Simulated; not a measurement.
# O7P2H4Cs2, PBE: a self-consistent calculation at fixed positions

Program: an electronic-structure code (development build), plane waves with its own PAW datasets. The cell is a crystal's, with a point defect. It was generated, and needn't be a real material.

## Input

Lengths are in Å, energies in eV and positions fractional. Keys for the starting density, mixing and convergence are left out.

```yaml
crystal:
  lattice:
    - [0.039307, 5.547918, 3.509966]
    - [-0.011968, -5.545702, 3.506701]
    - [5.214346, 0.024837, -3.487948]
  atoms:
    - { symbol: O, position: [0.27522, 0.049084, 0.056008] }
    - { symbol: O, position: [0.991308, 0.22008, 0.943791] }
    - { symbol: O, position: [0.971875, 0.245293, 0.442747] }
    - { symbol: P, position: [0.999623, 0.99921, 0.996013] }
    - { symbol: P, position: [0.754433, 0.251021, 0.50093] }
    - { symbol: H, position: [0.277088, 0.915235, 0.914412] }
    - { symbol: H, position: [0.00273, 0.364305, 0.085557] }
    - { symbol: H, position: [0.115235, 0.251355, 0.585887] }
    - { symbol: H, position: [0.664593, 0.528511, 0.415302] }
    - { symbol: Cs, position: [0.515914, 0.515574, 0.99852] }
    - { symbol: Cs, position: [0.26651, 0.766272, 0.49902] }
    - { symbol: O, position: [0.975416, 0.035912, 0.232962] }
    - { symbol: O, position: [0.801438, 0.744055, 0.7723] }
    - { symbol: O, position: [0.49623, 0.051001, 0.269497] }
    - { symbol: O, position: [0.780414, 0.224019, 0.728129] }
kpoints:
  mp_grid: { grid: [4, 4, 4], shift: [0.5, 0.5, 0.0] }
magnetization:
  spin_polarized: false
scf:
  occupations: { method: fermi_dirac }
hamiltonian:
  pseudopotentials: { kind: paw }
  xc: pbe
total_charge: -2
basis:
  ecutwfc: 420
```

## Result

- Free energy: -16861.4849 eV per cell, -1124.0990 eV per atom (its zero depends on the PAW datasets)
- Energy extrapolated to zero smearing: -16861.4008 eV per cell
- Valence electrons: 76
- k-points at the start of the run: 32
- Spin: not polarised

Electrons near each atom are the smooth valence density's integral over a sphere (radii in Å: O 0.95, P 1.39, H 0.66, Cs 1.40). The spheres may overlap, only waves up to 11 Å⁻¹ are summed, and the values aren't ionic charges.

| Atom | Electrons |
|---|---|
| O 1 | 6.05 |
| O 2 | 6.06 |
| O 3 | 6.05 |
| P 4 | 10.10 |
| P 5 | 9.02 |
| H 6 | 0.89 |
| H 7 | 0.91 |
| H 8 | 0.85 |
| H 9 | 0.59 |
| Cs 10 | 6.82 |
| Cs 11 | 6.81 |
| O 12 | 6.05 |
| O 13 | 5.97 |
| O 14 | 6.02 |
| O 15 | 6.06 |

Long-wave Fourier components of the smooth valence density, as its integral over the cell times exp(-iG·r), in electrons:

| h k l | d, Å | Re | Im |
|---|---|---|---|
| 1 -1 0 | 5.547 | 0.79 | 5.38 |
| 0 0 1 | 5.228 | 4.81 | -1.91 |
| 1 0 0 | 5.185 | 10.3 | 4.99 |
| 0 1 0 | 5.160 | 14.7 | -13.0 |
| 0 1 -1 | 5.154 | 6.93 | 8.86 |
| 1 0 -1 | 5.133 | 9.51 | -6.78 |
| 1 -1 1 | 3.823 | 15.2 | -4.24 |
| 1 -1 -1 | 3.786 | 18.1 | -4.82 |
| 1 1 -1 | 3.508 | -0.38 | -4.42 |
| 2 -1 0 | 3.134 | 2.23 | 15.8 |
| 1 -2 1 | 3.126 | 8.03 | -9.38 |
| 1 -2 0 | 3.117 | -14.0 | -10.5 |
| 2 -1 -1 | 3.112 | -9.64 | 5.70 |
| 1 0 1 | 3.020 | -8.85 | -1.07 |

This state isn't known to be the ground state.
